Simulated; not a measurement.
# Bi2O4BrEr, r2SCAN: a self-consistent calculation at fixed positions

Program: an electronic-structure code (development build), plane waves with its own PAW datasets. The cell is strained, with displaced atoms. It was generated, and needn't be a real material.

## Input

Lengths are in Å, energies in eV and positions fractional. Keys for the starting density, mixing and convergence are left out.

```yaml
crystal:
  lattice:
    - [3.839213, -0.016792, -0.007699]
    - [-0.016792, 3.853811, 0.011987]
    - [-0.018236, 0.028391, 9.086538]
  atoms:
    - { symbol: Bi, position: [0.50147, 0.492587, 0.728716] }
    - { symbol: Bi, position: [0.495708, 0.508069, 0.271579] }
    - { symbol: O, position: [0.505727, 0.011914, 0.852289] }
    - { symbol: O, position: [0.005889, 0.496606, 0.853159] }
    - { symbol: O, position: [0.497122, 0.009479, 0.146802] }
    - { symbol: O, position: [0.99799, 0.487534, 0.150468] }
    - { symbol: Br, position: [0.998587, 0.980759, 0.501729] }
    - { symbol: Er, position: [0.008671, 0.992118, 0.999014] }
kpoints:
  mp_grid: { grid: [5, 5, 2], shift: [0.0, 0.5, 0.0] }
magnetization:
  spin_polarized: false
scf:
  occupations: { method: methfessel_paxton, width: 0.0545 }
  lower_state_search: standard
hamiltonian:
  pseudopotentials: { kind: paw }
  xc: r2scan
basis:
  ecutwfc: 500
```

## Result

- Free energy: -41991.4852 eV per cell, -5248.9357 eV per atom (its zero depends on the PAW datasets)
- Energy extrapolated to zero smearing: -41991.4855 eV per cell
- Valence electrons: 83
- k-points at the start of the run: 26
- Spin: not polarised

Electrons near each atom are the smooth valence density's integral over a sphere (radii in Å: Bi 1.40, O 0.95, Br 1.40, Er 1.40). The spheres may overlap, only waves up to 11 Å⁻¹ are summed, and the values aren't ionic charges.

| Atom | Electrons |
|---|---|
| Bi 1 | 12.74 |
| Bi 2 | 12.73 |
| O 3 | 5.74 |
| O 4 | 5.74 |
| O 5 | 5.73 |
| O 6 | 5.74 |
| Br 7 | 6.12 |
| Er 8 | 20.02 |

Long-wave Fourier components of the smooth valence density, as its integral over the cell times exp(-iG·r), in electrons:

| h k l | d, Å | Re | Im |
|---|---|---|---|
| 0 0 1 | 9.086 | 24.6 | 0.14 |
| 0 0 2 | 4.543 | -4.36 | 0.21 |
| 0 1 0 | 3.854 | 1.35 | 0.17 |
| 1 0 0 | 3.839 | 1.38 | -1.07 |
| 0 1 1 | 3.556 | 15.6 | -0.17 |
| 1 0 -1 | 3.541 | 15.0 | -0.95 |
| 0 1 -1 | 3.540 | 14.2 | -0.58 |
| 1 0 1 | 3.531 | 14.3 | -0.85 |
| 0 0 3 | 3.029 | 0.79 | 0.57 |
| 0 1 2 | 2.948 | 31.7 | 1.30 |
| 1 0 -2 | 2.938 | 31.6 | -0.78 |
| 0 1 -2 | 2.930 | 32.2 | 1.30 |
| 1 0 2 | 2.927 | 31.6 | -0.46 |
| 1 -1 0 | 2.732 | 12.9 | -1.49 |

This state isn't known to be the ground state.
